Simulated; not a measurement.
# Cl12Ru4, PBE: a self-consistent calculation at fixed positions

Program: an electronic-structure code (development build), plane waves with its own PAW datasets. The cell is strained, with displaced atoms. It was generated, and needn't be a real material.

## Input

Lengths are in Å, energies in eV and positions fractional. Keys for the starting density, mixing and convergence are left out.

```yaml
crystal:
  lattice:
    - [10.198432, 0.274719, 0.183227]
    - [0.146346, 5.621967, 0.067238]
    - [0.105786, 0.072872, 6.17698]
  atoms:
    - { symbol: Cl, position: [0.561566, 0.225381, 0.571836] }
    - { symbol: Cl, position: [0.88887, 0.246233, 0.596244] }
    - { symbol: Cl, position: [0.088658, 0.740102, 0.362643] }
    - { symbol: Cl, position: [0.397052, 0.764811, 0.421462] }
    - { symbol: Ru, position: [0.213624, 0.021055, 0.275807] }
    - { symbol: Ru, position: [0.214433, 0.467829, 0.276005] }
    - { symbol: Ru, position: [0.770085, 0.937286, 0.77911] }
    - { symbol: Ru, position: [0.716245, 0.470043, 0.748297] }
    - { symbol: Cl, position: [0.41342, 0.227444, 0.105159] }
    - { symbol: Cl, position: [0.098043, 0.206787, 0.069932] }
    - { symbol: Cl, position: [0.918066, 0.730949, 0.876797] }
    - { symbol: Cl, position: [0.573854, 0.761707, 0.934386] }
    - { symbol: Cl, position: [0.263659, 0.270822, 0.56451] }
    - { symbol: Cl, position: [0.754954, 0.753344, 0.410754] }
    - { symbol: Cl, position: [0.233728, 0.796549, 0.964366] }
    - { symbol: Cl, position: [0.765112, 0.234545, 0.033983] }
kpoints:
  mp_grid: { grid: [2, 3, 3], shift: [0.0, 0.5, 0.0] }
magnetization:
  spin_polarized: false
scf:
  occupations: { method: fermi_dirac }
  lower_state_search: "off"
hamiltonian:
  pseudopotentials: { kind: paw }
  xc: pbe
basis:
  ecutwfc: 420
```

## Result

- Free energy: -36469.8768 eV per cell, -2279.3673 eV per atom (its zero depends on the PAW datasets)
- Energy extrapolated to zero smearing: -36469.6707 eV per cell
- Valence electrons: 148
- k-points at the start of the run: 10
- Spin: not polarised

Electrons near each atom are the smooth valence density's integral over a sphere (radii in Å: Cl 1.28, Ru 1.40). The spheres may overlap, only waves up to 11 Å⁻¹ are summed, and the values aren't ionic charges.

| Atom | Electrons |
|---|---|
| Cl 1 | 6.12 |
| Cl 2 | 6.28 |
| Cl 3 | 6.75 |
| Cl 4 | 6.13 |
| Ru 5 | 15.87 |
| Ru 6 | 15.64 |
| Ru 7 | 15.53 |
| Ru 8 | 15.13 |
| Cl 9 | 6.15 |
| Cl 10 | 6.60 |
| Cl 11 | 6.59 |
| Cl 12 | 6.18 |
| Cl 13 | 6.38 |
| Cl 14 | 6.14 |
| Cl 15 | 6.22 |
| Cl 16 | 6.33 |

Long-wave Fourier components of the smooth valence density, as the integral over the cell of the density times exp(-iG·r), in electrons:

| h k l | d, Å | Re | Im |
|---|---|---|---|
| 1 0 0 | 10.183 | 5.13 | -1.37 |
| 0 0 1 | 6.173 | -0.69 | -1.69 |
| 0 1 0 | 5.615 | 4.19 | -1.77 |
| 1 0 1 | 5.361 | -55.0 | -0.33 |
| 1 0 -1 | 5.201 | 58.1 | 11.9 |
| 2 0 0 | 5.092 | -50.4 | -10.4 |
| 1 1 0 | 5.030 | -3.50 | 0.06 |
| 1 -1 0 | 4.812 | 8.99 | -4.07 |
| 0 1 1 | 4.201 | 1.89 | 0.39 |
| 0 1 -1 | 4.108 | 8.33 | 4.26 |
| 2 0 1 | 3.995 | -8.89 | -1.86 |
| 1 1 1 | 3.972 | 1.32 | 2.78 |
| 2 1 0 | 3.874 | -0.99 | 7.68 |
| 2 0 -1 | 3.864 | 12.6 | -2.15 |

This state isn't known to be the ground state.
